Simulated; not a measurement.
# Rh5Sr2B4, r2SCAN: a self-consistent calculation at fixed positions

Program: an electronic-structure code (development build), plane waves with its own PAW datasets. The cell is strained, with displaced atoms. It was generated, and needn't be a real material.

## Input

Lengths are in Å, energies in eV and positions fractional. Keys for the starting density, mixing and convergence are left out.

```yaml
crystal:
  lattice:
    - [-5.759099, 0.090611, 0.064107]
    - [2.812253, -0.062178, 5.995963]
    - [2.797677, 4.905613, -0.046576]
  atoms:
    - { symbol: Rh, position: [0.250013, 0.504232, 0.487025] }
    - { symbol: Rh, position: [0.768571, 0.505365, 0.519631] }
    - { symbol: Rh, position: [0.017471, 0.00541, 0.512104] }
    - { symbol: Rh, position: [0.508652, 0.996421, 0.508237] }
    - { symbol: Rh, position: [0.484225, 0.002863, 0.997064] }
    - { symbol: Sr, position: [0.175425, 0.270952, 0.038973] }
    - { symbol: Sr, position: [0.875531, 0.706162, 0.030838] }
    - { symbol: B, position: [0.491645, 0.284592, 0.677145] }
    - { symbol: B, position: [0.796117, 0.264689, 0.325884] }
    - { symbol: B, position: [0.528769, 0.741941, 0.316456] }
    - { symbol: B, position: [0.186413, 0.718154, 0.641408] }
kpoints:
  mp_grid: { grid: [4, 3, 4], shift: [0.5, 0.5, 0.0] }
magnetization:
  spin_polarized: false
scf:
  occupations: { method: fermi_dirac }
  lower_state_search: "off"
hamiltonian:
  pseudopotentials: { kind: paw }
  xc: r2scan
basis:
  ecutwfc: 500
```

## Result

- Free energy: -39817.9128 eV per cell, -3619.8103 eV per atom (its zero depends on the PAW datasets)
- Energy extrapolated to zero smearing: -39817.8463 eV per cell
- Valence electrons: 117
- k-points at the start of the run: 24
- Spin: not polarised

Electrons near each atom are the smooth valence density's integral over a sphere (radii in Å: Rh 1.40, Sr 1.40, B 1.15). The spheres may overlap, only waves up to 11 Å⁻¹ are summed, and the values aren't ionic charges.

| Atom | Electrons |
|---|---|
| Rh 1 | 16.61 |
| Rh 2 | 16.61 |
| Rh 3 | 16.27 |
| Rh 4 | 16.34 |
| Rh 5 | 16.33 |
| Sr 6 | 8.11 |
| Sr 7 | 8.11 |
| B 8 | 2.74 |
| B 9 | 2.69 |
| B 10 | 2.70 |
| B 11 | 2.90 |

Long-wave Fourier components of the smooth valence density, as its integral over the cell times exp(-iG·r), in electrons:

| h k l | d, Å | Re | Im |
|---|---|---|---|
| 0 1 0 | 6.027 | 10.6 | 0.25 |
| 0 0 1 | 4.949 | -32.7 | -0.76 |
| 1 0 0 | 4.683 | -7.13 | -3.21 |
| 1 -1 0 | 4.628 | -9.49 | -3.69 |
| 1 0 -1 | 4.581 | -7.09 | -0.16 |
| 1 -1 -1 | 4.510 | -8.76 | -1.97 |
| 0 1 -1 | 3.837 | 10.9 | -2.63 |
| 0 1 1 | 3.813 | 10.7 | 0.21 |
| 1 1 0 | 3.169 | -19.0 | -0.98 |
| 1 1 -1 | 3.143 | -18.4 | -1.26 |
| 1 -2 0 | 3.119 | -15.2 | 1.93 |
| 1 -2 -1 | 3.075 | -15.8 | -1.86 |
| 0 2 0 | 3.013 | 40.0 | -3.03 |
| 2 -1 -1 | 2.878 | -17.7 | 3.56 |

This state isn't known to be the ground state.
